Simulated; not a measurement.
# Mn4O8H4, LDA: a self-consistent calculation at fixed positions

Program: an electronic-structure code (development build), plane waves with its own PAW datasets. The cell is strained, with displaced atoms. It was generated, and needn't be a real material.

## Input

Lengths are in Å, energies in eV and positions fractional. Keys for the starting density, mixing and convergence are left out.

```yaml
crystal:
  lattice:
    - [10.436989, -0.187007, 0.036847]
    - [-0.050333, 2.880455, 0.02663]
    - [0.015731, 0.042241, 4.454297]
  atoms:
    - { symbol: Mn, position: [0.139172, 0.255471, 0.952016] }
    - { symbol: Mn, position: [0.35949, 0.774677, 0.450503] }
    - { symbol: Mn, position: [0.636805, 0.250362, 0.550712] }
    - { symbol: Mn, position: [0.861829, 0.751872, 0.051838] }
    - { symbol: O, position: [0.818511, 0.245543, 0.2965] }
    - { symbol: O, position: [0.687634, 0.755764, 0.79487] }
    - { symbol: O, position: [0.30826, 0.255157, 0.199897] }
    - { symbol: O, position: [0.185965, 0.750314, 0.703915] }
    - { symbol: O, position: [0.930282, 0.252987, 0.811758] }
    - { symbol: O, position: [0.572817, 0.758942, 0.306783] }
    - { symbol: O, position: [0.427379, 0.266434, 0.691523] }
    - { symbol: O, position: [0.069836, 0.754798, 0.195304] }
    - { symbol: H, position: [0.893624, 0.270468, 0.604581] }
    - { symbol: H, position: [0.60316, 0.744554, 0.111917] }
    - { symbol: H, position: [0.394972, 0.245255, 0.898866] }
    - { symbol: H, position: [0.104082, 0.740135, 0.396142] }
kpoints:
  mp_grid: { grid: [2, 6, 4], shift: [0.5, 0.5, 0.5] }
magnetization:
  spin_polarized: false
scf:
  occupations: { method: fermi_dirac, width: 0.0563 }
  lower_state_search: "off"
hamiltonian:
  pseudopotentials: { kind: paw }
  xc: lda
basis:
  ecutwfc: 420
```

## Result

- Free energy: -19867.2726 eV per cell, -1241.7045 eV per atom (its zero depends on the PAW datasets)
- Energy extrapolated to zero smearing: -19867.1476 eV per cell
- Valence electrons: 112
- k-points at the start of the run: 24
- Spin: not polarised

Electrons near each atom are the smooth valence density's integral over a sphere (radii in Å: Mn 1.40, O 0.95, H 0.66). The spheres may overlap, only waves up to 11 Å⁻¹ are summed, and the values aren't ionic charges.

| Atom | Electrons |
|---|---|
| Mn 1 | 15.45 |
| Mn 2 | 15.34 |
| Mn 3 | 15.39 |
| Mn 4 | 15.50 |
| O 5 | 5.67 |
| O 6 | 5.64 |
| O 7 | 5.65 |
| O 8 | 5.66 |
| O 9 | 5.86 |
| O 10 | 5.92 |
| O 11 | 5.87 |
| O 12 | 5.88 |
| H 13 | 0.98 |
| H 14 | 1.18 |
| H 15 | 1.03 |
| H 16 | 1.06 |

Long-wave Fourier components of the smooth valence density, as its integral over the cell times exp(-iG·r), in electrons:

| h k l | d, Å | Re | Im |
|---|---|---|---|
| 1 0 0 | 10.432 | 0.49 | -0.39 |
| 2 0 0 | 5.216 | -9.76 | -0.08 |
| 0 0 1 | 4.454 | 0.10 | -0.28 |
| 1 0 1 | 4.107 | 32.0 | -0.61 |
| 1 0 -1 | 4.085 | 31.9 | 0.61 |
| 3 0 0 | 3.477 | 0.10 | 1.59 |
| 2 0 1 | 3.400 | 11.0 | 0.13 |
| 2 0 -1 | 3.374 | -11.2 | 0.12 |
| 0 1 0 | 2.879 | 1.20 | -0.08 |
| 1 -1 0 | 2.801 | -0.57 | -0.38 |
| 3 0 1 | 2.751 | -24.8 | 0.18 |
| 1 1 0 | 2.750 | -1.22 | -0.23 |
| 3 0 -1 | 2.731 | -26.5 | -0.54 |
| 4 0 0 | 2.608 | -40.8 | -0.59 |

This state isn't known to be the ground state.
